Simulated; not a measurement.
# SbS4Cd3, a composed functional: a self-consistent calculation at fixed positions

Program: an electronic-structure code (development build), plane waves with its own PAW datasets. The cell is a known structure type with other elements put in, then strained and with its atoms displaced. It was generated, and needn't be a real material.

## Input

Lengths are in Å, energies in eV and positions fractional. Keys for the starting density, mixing and convergence are left out.

```yaml
crystal:
  lattice:
    - [0.014518, 5.910623, 0.049686]
    - [5.906381, 0.014518, 0.062307]
    - [2.898143, 2.912885, -5.884482]
  atoms:
    - { symbol: Sb, position: [0.010851, 0.042173, 0.985169] }
    - { symbol: S, position: [0.358934, 0.361203, 0.735867] }
    - { symbol: S, position: [0.601562, 0.132472, 0.219658] }
    - { symbol: S, position: [0.872796, 0.908428, 0.725395] }
    - { symbol: S, position: [0.159297, 0.613936, 0.219333] }
    - { symbol: Cd, position: [0.761322, 0.246858, 0.483485] }
    - { symbol: Cd, position: [0.249921, 0.780405, 0.493152] }
    - { symbol: Cd, position: [0.533436, 0.476435, 0.007476] }
kpoints:
  mp_grid: { grid: [4, 4, 3], shift: [0.5, 0.5, 0.0] }
magnetization:
  spin_polarized: false
scf:
  occupations: { method: fermi_dirac, width: 0.0379 }
  lower_state_search: "off"
hamiltonian:
  pseudopotentials: { kind: paw }
  xc: { exchange: { slater: 0.69, rpbe: 0.31 }, correlation: pbesol }
basis:
  ecutwfc: 420
```

## Result

- Free energy: -34244.9755 eV per cell, -4280.6219 eV per atom (its zero depends on the PAW datasets)
- Energy extrapolated to zero smearing: -34244.9647 eV per cell
- Valence electrons: 99
- k-points at the start of the run: 24
- Spin: not polarised

Electrons near each atom are the smooth valence density's integral over a sphere (radii in Å: Sb 1.40, S 1.32, Cd 1.40). The spheres may overlap, only waves up to 11 Å⁻¹ are summed, and the values aren't ionic charges.

| Atom | Electrons |
|---|---|
| Sb 1 | 13.10 |
| S 2 | 5.34 |
| S 3 | 5.55 |
| S 4 | 5.31 |
| S 5 | 5.22 |
| Cd 6 | 18.75 |
| Cd 7 | 18.72 |
| Cd 8 | 18.96 |

Long-wave Fourier components of the smooth valence density, as its integral over the cell times exp(-iG·r), in electrons:

| h k l | d, Å | Re | Im |
|---|---|---|---|
| 0 0 1 | 5.939 | -4.37 | -2.20 |
| 0 1 0 | 5.333 | -1.18 | -7.46 |
| 1 0 0 | 5.327 | -4.36 | 1.25 |
| 1 0 1 | 5.256 | -6.05 | 5.69 |
| 0 1 1 | 5.244 | -9.54 | -2.61 |
| 1 1 1 | 4.187 | -5.14 | -2.43 |
| 1 -1 0 | 4.168 | -5.72 | -3.75 |
| 1 1 0 | 3.466 | 53.0 | 5.26 |
| 1 -1 1 | 3.416 | 48.8 | 12.8 |
| 1 -1 -1 | 3.407 | 50.5 | -16.4 |
| 1 1 2 | 3.380 | 56.0 | -14.8 |
| 0 1 -1 | 3.321 | -7.88 | -6.62 |
| 1 0 -1 | 3.315 | -6.33 | -0.22 |
| 1 0 2 | 3.264 | -4.27 | 6.12 |

This state isn't known to be the ground state.
